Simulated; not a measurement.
# LiCaEr, PBE: a self-consistent calculation at fixed positions

Program: an electronic-structure code (development build), plane waves with its own PAW datasets. The cell is a known structure type with other elements put in, at an estimated volume. It was generated, and needn't be a real material.

## Input

Lengths are in Å, energies in eV and positions fractional. Keys for the starting density, mixing and convergence are left out.

```yaml
crystal:
  lattice:
    - [0.0, 5.270125, 0.0]
    - [5.270125, 0.0, 0.0]
    - [2.635063, 2.635063, -5.547156]
  atoms:
    - { symbol: Li, position: [0.0, 0.0, 0.0] }
    - { symbol: Ca, position: [0.25, 0.75, 0.5] }
    - { symbol: Er, position: [0.5, 0.5, 0.0] }
kpoints:
  mp_grid: { grid: [4, 4, 3], shift: [0.0, 0.0, 0.5] }
magnetization:
  spin_polarized: false
scf:
  occupations: { method: fermi_dirac }
  lower_state_search: "off"
hamiltonian:
  pseudopotentials: { kind: paw }
  xc: pbe
basis:
  ecutwfc: 420
```

## Result

- Free energy: -14106.2545 eV per cell, -4702.0848 eV per atom (its zero depends on the PAW datasets)
- Energy extrapolated to zero smearing: -14105.9151 eV per cell
- Valence electrons: 35
- k-points at the start of the run: 17
- Spin: not polarised

Electrons near each atom are the smooth valence density's integral over a sphere (radii in Å: Li 1.40, Ca 1.40, Er 1.40). The spheres may overlap, only waves up to 11 Å⁻¹ are summed, and the values aren't ionic charges.

| Atom | Electrons |
|---|---|
| Li 1 | 2.36 |
| Ca 2 | 8.28 |
| Er 3 | 19.88 |

Long-wave Fourier components of the smooth valence density, as its integral over the cell times exp(-iG·r), in electrons:

| h k l | d, Å | Re | Im |
|---|---|---|---|
| 0 0 1 | 5.547 | 13.4 | 0.00 |
| 0 1 1 | 4.760 | -15.7 | -7.34 |
| 1 0 1 | 4.760 | -15.7 | 7.34 |
| 0 1 0 | 4.760 | -15.7 | 7.34 |
| 1 0 0 | 4.760 | -15.7 | -7.34 |
| 1 1 1 | 3.727 | 11.8 | 0.00 |
| 1 -1 0 | 3.727 | 11.8 | 0.00 |
| 1 1 0 | 3.093 | 22.4 | 0.00 |
| 1 1 2 | 3.093 | 22.3 | 0.00 |
| 1 -1 1 | 3.093 | 22.3 | 0.00 |
| 1 -1 -1 | 3.093 | 22.3 | 0.00 |
| 0 1 2 | 3.027 | -12.9 | 5.47 |
| 0 1 -1 | 3.027 | -12.9 | -5.47 |
| 1 0 2 | 3.027 | -12.9 | -5.47 |

This state isn't known to be the ground state.
